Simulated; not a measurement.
# DyO2, r2SCAN: a self-consistent calculation at fixed positions

Program: an electronic-structure code (development build), plane waves with its own PAW datasets. The system is an isolated atom, molecule or cluster in a periodic box.

## Input

Lengths are in Å, energies in eV and positions fractional. Keys for the starting density, mixing and convergence are left out.

```yaml
crystal:
  lattice:
    - [15.590469, 0.0, 0.0]
    - [0.0, 15.590469, 0.0]
    - [0.0, 0.0, 15.590469]
  atoms:
    - { symbol: Dy, position: [0.5, 0.5, 0.5], spin: 5 }
    - { symbol: O, position: [0.5, 0.5, 0.651158073] }
    - { symbol: O, position: [0.5, 0.5, 0.348841927] }
kpoints:
  mp_grid: { grid: [1, 1, 1], shift: [0.0, 0.0, 0.0] }
magnetization:
  spin_polarized: true
scf:
  occupations: { method: fermi_dirac, width: 0.0108 }
hamiltonian:
  pseudopotentials: { kind: paw }
  xc: r2scan
basis:
  ecutwfc: 500
```

## Result

- Free energy: -11749.4247 eV per cell, -3916.4749 eV per atom (its zero depends on the PAW datasets)
- Energy extrapolated to zero smearing: -11749.4247 eV per cell
- Valence electrons: 32
- k-points at the start of the run: 1 (the crystal's symmetry wasn't imposed)
- Spin: collinear
- Total spin moment of the cell: about 6.0 μB

Electrons near each atom are the smooth valence density's integral over a sphere (radii in Å: Dy 1.40, O 0.95). The spheres may overlap, only waves up to 11 Å⁻¹ are summed, and the values aren't ionic charges. The spin moments are the program's own, from other spheres that don't overlap.

| Atom | Electrons | Spin moment, μB |
|---|---|---|
| Dy 1 | 17.68 | 4.45 |
| O 2 | 5.35 | 0.82 |
| O 3 | 5.36 | 0.66 |

Long-wave Fourier components of the smooth valence density, as its integral over the cell times exp(-iG·r), in electrons:

| h k l | d, Å | Re | Im |
|---|---|---|---|
| 0 0 1 | 15.591 | -26.0 | -0.10 |
| 0 1 0 | 15.591 | -31.5 | 0.00 |
| 1 0 0 | 15.591 | -31.5 | 0.00 |
| 0 1 1 | 11.024 | 25.6 | 0.09 |
| 0 1 -1 | 11.024 | 25.6 | -0.09 |
| 1 0 1 | 11.024 | 25.6 | 0.09 |
| 1 0 -1 | 11.024 | 25.6 | -0.09 |
| 1 1 0 | 11.024 | 31.0 | 0.00 |
| 1 -1 0 | 11.024 | 31.0 | 0.00 |
| 1 1 1 | 9.001 | -25.1 | -0.09 |
| 1 1 -1 | 9.001 | -25.1 | 0.09 |
| 1 -1 1 | 9.001 | -25.2 | -0.07 |
| 1 -1 -1 | 9.001 | -25.2 | 0.07 |
| 0 0 2 | 7.795 | 13.3 | 0.14 |

This state isn't known to be the ground state.
